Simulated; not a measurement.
# Cu2Bi4O8, r2SCAN: a self-consistent calculation at fixed positions

Program: an electronic-structure code (development build), plane waves with its own PAW datasets. The cell is a slab in vacuum. It was generated, and needn't be a real material.

## Input

Lengths are in Å, energies in eV and positions fractional. Keys for the starting density, mixing and convergence are left out.

```yaml
crystal:
  lattice:
    - [6.828603, 0.0, 0.0]
    - [-1.243796, 6.964079, 0.0]
    - [0.0, 0.0, 15.927073]
  atoms:
    - { symbol: Cu, position: [0.028429, 0.004775, 0.018876] }
    - { symbol: Cu, position: [0.159937, 0.838547, 0.167029] }
    - { symbol: Bi, position: [0.893529, 0.427098, 0.065759] }
    - { symbol: Bi, position: [0.497896, 0.853502, 0.023672] }
    - { symbol: Bi, position: [0.319725, 0.322685, 0.173687] }
    - { symbol: Bi, position: [0.705702, 0.94013, 0.221584] }
    - { symbol: O, position: [0.085255, 0.035948, 0.206723] }
    - { symbol: O, position: [0.87878, 0.717052, 0.17813] }
    - { symbol: O, position: [0.20665, 0.600556, 0.117456] }
    - { symbol: O, position: [0.433425, 0.965237, 0.123723] }
    - { symbol: O, position: [0.151165, 0.217075, 0.032898] }
    - { symbol: O, position: [0.789048, 0.99611, 0.076911] }
    - { symbol: O, position: [0.180728, 0.444673, 0.277304] }
    - { symbol: O, position: [0.563019, 0.640064, 0.248322] }
kpoints:
  mp_grid: { grid: [3, 3, 1], shift: [0.5, 0.5, 0.0] }
magnetization:
  spin_polarized: false
scf:
  occupations: { method: fermi_dirac }
  lower_state_search: "off"
hamiltonian:
  pseudopotentials: { kind: paw }
  xc: r2scan
basis:
  ecutwfc: 500
```

## Result

- Free energy: -67435.9213 eV per cell, -4816.8515 eV per atom (its zero depends on the PAW datasets)
- Energy extrapolated to zero smearing: -67435.7663 eV per cell
- Valence electrons: 146
- k-points at the start of the run: 5
- Spin: not polarised

Electrons near each atom are the smooth valence density's integral over a sphere (radii in Å: Cu 1.40, Bi 1.40, O 0.95). The spheres may overlap, only waves up to 11 Å⁻¹ are summed, and the values aren't ionic charges.

| Atom | Electrons |
|---|---|
| Cu 1 | 19.56 |
| Cu 2 | 19.43 |
| Bi 3 | 12.48 |
| Bi 4 | 12.99 |
| Bi 5 | 12.56 |
| Bi 6 | 12.58 |
| O 7 | 5.66 |
| O 8 | 5.49 |
| O 9 | 5.55 |
| O 10 | 5.79 |
| O 11 | 5.71 |
| O 12 | 5.62 |
| O 13 | 5.37 |
| O 14 | 5.39 |

Long-wave Fourier components of the smooth valence density, as its integral over the cell times exp(-iG·r), in electrons:

| h k l | d, Å | Re | Im |
|---|---|---|---|
| 0 0 1 | 15.927 | 87.8 | -89.0 |
| 0 0 2 | 7.963 | -0.56 | -73.5 |
| 0 1 0 | 6.964 | 32.7 | 18.2 |
| 1 0 0 | 6.722 | 22.9 | -18.9 |
| 0 1 1 | 6.381 | 42.7 | -4.38 |
| 0 1 -1 | 6.381 | 12.5 | 19.9 |
| 1 0 1 | 6.193 | 5.79 | -18.8 |
| 1 0 -1 | 6.193 | 34.4 | -1.58 |
| 1 -1 0 | 5.327 | 13.4 | 12.3 |
| 0 0 3 | 5.309 | -12.9 | -12.3 |
| 0 1 2 | 5.242 | 24.1 | -25.5 |
| 0 1 -2 | 5.242 | 2.08 | 5.71 |
| 1 0 2 | 5.137 | -1.41 | -7.95 |
| 1 0 -2 | 5.137 | 26.7 | 19.0 |

This state isn't known to be the ground state.
